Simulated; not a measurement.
# ReRb2Cl6, a composed functional: a self-consistent calculation at fixed positions

Program: an electronic-structure code (development build), plane waves with its own PAW datasets. The cell is a known structure type with other elements put in, at an estimated volume. It was generated, and needn't be a real material.

## Input

Lengths are in Å, energies in eV and positions fractional. Keys for the starting density, mixing and convergence are left out.

```yaml
crystal:
  lattice:
    - [0.0, 5.00308546, 5.00308546]
    - [5.00308546, 0.0, 5.00308546]
    - [5.00308546, 5.00308546, 0.0]
  atoms:
    - { symbol: Re, position: [0.0, 0.0, 0.0] }
    - { symbol: Rb, position: [0.25, 0.25, 0.25] }
    - { symbol: Rb, position: [0.75, 0.75, 0.75] }
    - { symbol: Cl, position: [0.76, 0.24, 0.24] }
    - { symbol: Cl, position: [0.24, 0.76, 0.24] }
    - { symbol: Cl, position: [0.24, 0.76, 0.76] }
    - { symbol: Cl, position: [0.76, 0.24, 0.76] }
    - { symbol: Cl, position: [0.24, 0.24, 0.76] }
    - { symbol: Cl, position: [0.76, 0.76, 0.24] }
kpoints:
  mp_grid: { grid: [3, 3, 3], shift: [0.0, 0.0, 0.0] }
magnetization:
  spin_polarized: false
scf:
  occupations: { method: fermi_dirac, width: 0.0251 }
  lower_state_search: "off"
hamiltonian:
  pseudopotentials: { kind: paw }
  xc: { exchange: { rpbe: 0.3, pbe: 0.7 }, correlation: vwn5 }
basis:
  ecutwfc: 420
```

## Result

- Free energy: -24189.3655 eV per cell, -2687.7073 eV per atom (its zero depends on the PAW datasets)
- Energy extrapolated to zero smearing: -24189.3521 eV per cell
- Valence electrons: 75
- k-points at the start of the run: 4
- Spin: not polarised

Electrons near each atom are the smooth valence density's integral over a sphere (radii in Å: Re 1.40, Rb 1.40, Cl 1.28). The spheres may overlap, only waves up to 11 Å⁻¹ are summed, and the values aren't ionic charges.

| Atom | Electrons |
|---|---|
| Re 1 | 13.48 |
| Rb 2 | 7.45 |
| Rb 3 | 7.45 |
| Cl 4 | 6.26 |
| Cl 5 | 6.26 |
| Cl 6 | 6.26 |
| Cl 7 | 6.26 |
| Cl 8 | 6.26 |
| Cl 9 | 6.26 |

Long-wave Fourier components of the smooth valence density, as its integral over the cell times exp(-iG·r), in electrons:

| h k l | d, Å | Re | Im |
|---|---|---|---|
| 0 0 1 | 5.777 | 14.5 | 0.00 |
| 0 1 0 | 5.777 | 14.5 | 0.00 |
| 1 0 0 | 5.777 | 14.5 | 0.00 |
| 1 1 1 | 5.777 | 14.5 | 0.00 |
| 0 1 1 | 5.003 | 9.81 | 0.00 |
| 1 0 1 | 5.003 | 9.81 | 0.00 |
| 1 1 0 | 5.003 | 9.81 | 0.00 |
| 0 1 -1 | 3.538 | 10.9 | 0.00 |
| 1 0 -1 | 3.538 | 10.9 | 0.00 |
| 1 1 2 | 3.538 | 10.9 | 0.00 |
| 1 2 1 | 3.538 | 10.9 | 0.00 |
| 1 -1 0 | 3.538 | 10.9 | 0.00 |
| 2 1 1 | 3.538 | 10.9 | 0.00 |
| 0 1 2 | 3.017 | 7.73 | 0.00 |

This state isn't known to be the ground state.
